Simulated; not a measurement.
# Al2N2, r2SCAN: a self-consistent calculation at fixed positions

Program: an electronic-structure code (development build), plane waves with its own PAW datasets. The cell matches entry 9011657 of the Crystallography Open Database, at 0.998 times its volume per atom.

## Input

Lengths are in Å, energies in eV and positions fractional. Keys for the starting density, mixing and convergence are left out.

```yaml
crystal:
  lattice:
    - [3.10810795, 0.0, 0.0]
    - [-1.55405397, 2.69170143, 0.0]
    - [0.0, 0.0, 4.97697028]
  atoms:
    - { symbol: Al, position: [0.66667, 0.33333, 0.0] }
    - { symbol: Al, position: [0.33334, 0.66667, 0.5] }
    - { symbol: "N", position: [0.66667, 0.33333, 0.382] }
    - { symbol: "N", position: [0.33334, 0.66667, 0.882] }
kpoints:
  mp_grid: { grid: [7, 7, 4], shift: [0.0, 0.0, 0.0] }
magnetization:
  spin_polarized: false
scf:
  occupations: { method: fermi_dirac }
  lower_state_search: "off"
hamiltonian:
  pseudopotentials: { kind: paw }
  xc: r2scan
basis:
  ecutwfc: 500
```

## Result

- Free energy: -1856.9703 eV per cell, -464.2426 eV per atom (its zero depends on the PAW datasets)
- Energy extrapolated to zero smearing: -1856.9703 eV per cell
- Valence electrons: 16
- k-points at the start of the run: 24
- Spin: not polarised

Electrons near each atom are the smooth valence density's integral over a sphere (radii in Å: Al 1.40, N 1.02). The spheres may overlap, only waves up to 11 Å⁻¹ are summed, and the values aren't ionic charges.

| Atom | Electrons |
|---|---|
| Al 1 | 3.45 |
| Al 2 | 3.45 |
| N 3 | 5.22 |
| N 4 | 5.22 |

Long-wave Fourier components of the smooth valence density, as its integral over the cell times exp(-iG·r), in electrons:

| h k l | d, Å | Re | Im |
|---|---|---|---|
| 1 0 0 | 2.692 | -3.59 | 0.00 |
| 0 1 0 | 2.692 | -3.59 | 0.00 |
| 1 -1 0 | 2.692 | -3.59 | 0.00 |
| 0 0 2 | 2.489 | 0.84 | 6.06 |
| 1 0 1 | 2.368 | 3.32 | -3.46 |
| 1 0 -1 | 2.368 | -3.32 | -3.46 |
| 0 1 1 | 2.368 | -3.32 | 3.46 |
| 0 1 -1 | 2.368 | 3.32 | 3.46 |
| 1 -1 1 | 2.368 | -3.32 | 3.46 |
| 1 -1 -1 | 2.368 | 3.32 | 3.46 |
| 0 1 2 | 1.827 | -0.08 | -1.71 |
| 0 1 -2 | 1.827 | -0.08 | 1.71 |
| 1 0 2 | 1.827 | -0.08 | -1.71 |
| 1 0 -2 | 1.827 | -0.08 | 1.71 |

This state isn't known to be the ground state.
